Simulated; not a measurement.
# AlS8Mo4, PBE: a self-consistent calculation at fixed positions

Program: an electronic-structure code (development build), plane waves with its own PAW datasets. The cell is strained, with displaced atoms. It was generated, and needn't be a real material.

## Input

Lengths are in Å, energies in eV and positions fractional. Keys for the starting density, mixing and convergence are left out.

```yaml
crystal:
  lattice:
    - [-0.001409, 4.860863, 4.891925]
    - [4.87741, 0.065373, 4.825143]
    - [4.922376, 4.839048, 0.020407]
  atoms:
    - { symbol: Al, position: [0.000651, 0.988324, 0.997687] }
    - { symbol: S, position: [0.641403, 0.61581, 0.644096] }
    - { symbol: S, position: [0.0725, 0.634903, 0.647049] }
    - { symbol: S, position: [0.64713, 0.642756, 0.080264] }
    - { symbol: S, position: [0.632523, 0.10444, 0.644309] }
    - { symbol: S, position: [0.150612, 0.130672, 0.127735] }
    - { symbol: S, position: [0.597053, 0.154048, 0.11603] }
    - { symbol: S, position: [0.152272, 0.140445, 0.574848] }
    - { symbol: S, position: [0.142186, 0.580067, 0.139722] }
    - { symbol: Mo, position: [0.393291, 0.387289, 0.420647] }
    - { symbol: Mo, position: [0.781477, 0.408897, 0.40312] }
    - { symbol: Mo, position: [0.390085, 0.383246, 0.816676] }
    - { symbol: Mo, position: [0.383247, 0.819628, 0.387729] }
kpoints:
  mp_grid: { grid: [3, 3, 3], shift: [0.5, 0.0, 0.5] }
magnetization:
  spin_polarized: false
scf:
  occupations: { method: fermi_dirac }
  lower_state_search: "off"
hamiltonian:
  pseudopotentials: { kind: paw }
  xc: pbe
basis:
  ecutwfc: 420
```

## Result

- Free energy: -27587.8190 eV per cell, -2122.1399 eV per atom (its zero depends on the PAW datasets)
- Energy extrapolated to zero smearing: -27587.7188 eV per cell
- Valence electrons: 107
- k-points at the start of the run: 14
- Spin: not polarised

Electrons near each atom are the smooth valence density's integral over a sphere (radii in Å: Al 1.40, S 1.32, Mo 1.40). The spheres may overlap, only waves up to 11 Å⁻¹ are summed, and the values aren't ionic charges.

| Atom | Electrons |
|---|---|
| Al 1 | 2.30 |
| S 2 | 5.51 |
| S 3 | 5.47 |
| S 4 | 5.48 |
| S 5 | 5.82 |
| S 6 | 5.53 |
| S 7 | 5.47 |
| S 8 | 5.48 |
| S 9 | 5.46 |
| Mo 10 | 12.96 |
| Mo 11 | 13.07 |
| Mo 12 | 13.08 |
| Mo 13 | 12.80 |

Long-wave Fourier components of the smooth valence density, as its integral over the cell times exp(-iG·r), in electrons:

| h k l | d, Å | Re | Im |
|---|---|---|---|
| 1 0 0 | 5.641 | -22.8 | -10.8 |
| 1 1 1 | 5.639 | -24.2 | 8.33 |
| 0 0 1 | 5.606 | -20.9 | -8.10 |
| 0 1 0 | 5.538 | -21.5 | -12.0 |
| 0 1 1 | 4.900 | 11.5 | -0.58 |
| 1 1 0 | 4.848 | 6.92 | 1.17 |
| 1 0 1 | 4.816 | 8.14 | 0.37 |
| 1 0 -1 | 3.463 | 4.95 | 0.33 |
| 1 1 2 | 3.451 | 5.13 | 1.98 |
| 2 1 1 | 3.448 | 5.35 | 0.09 |
| 1 2 1 | 3.430 | 3.57 | 0.51 |
| 1 -1 0 | 3.420 | 4.67 | -5.44 |
| 0 1 -1 | 3.386 | 2.64 | 1.98 |
| 0 1 2 | 2.958 | 4.63 | -12.0 |

This state isn't known to be the ground state.
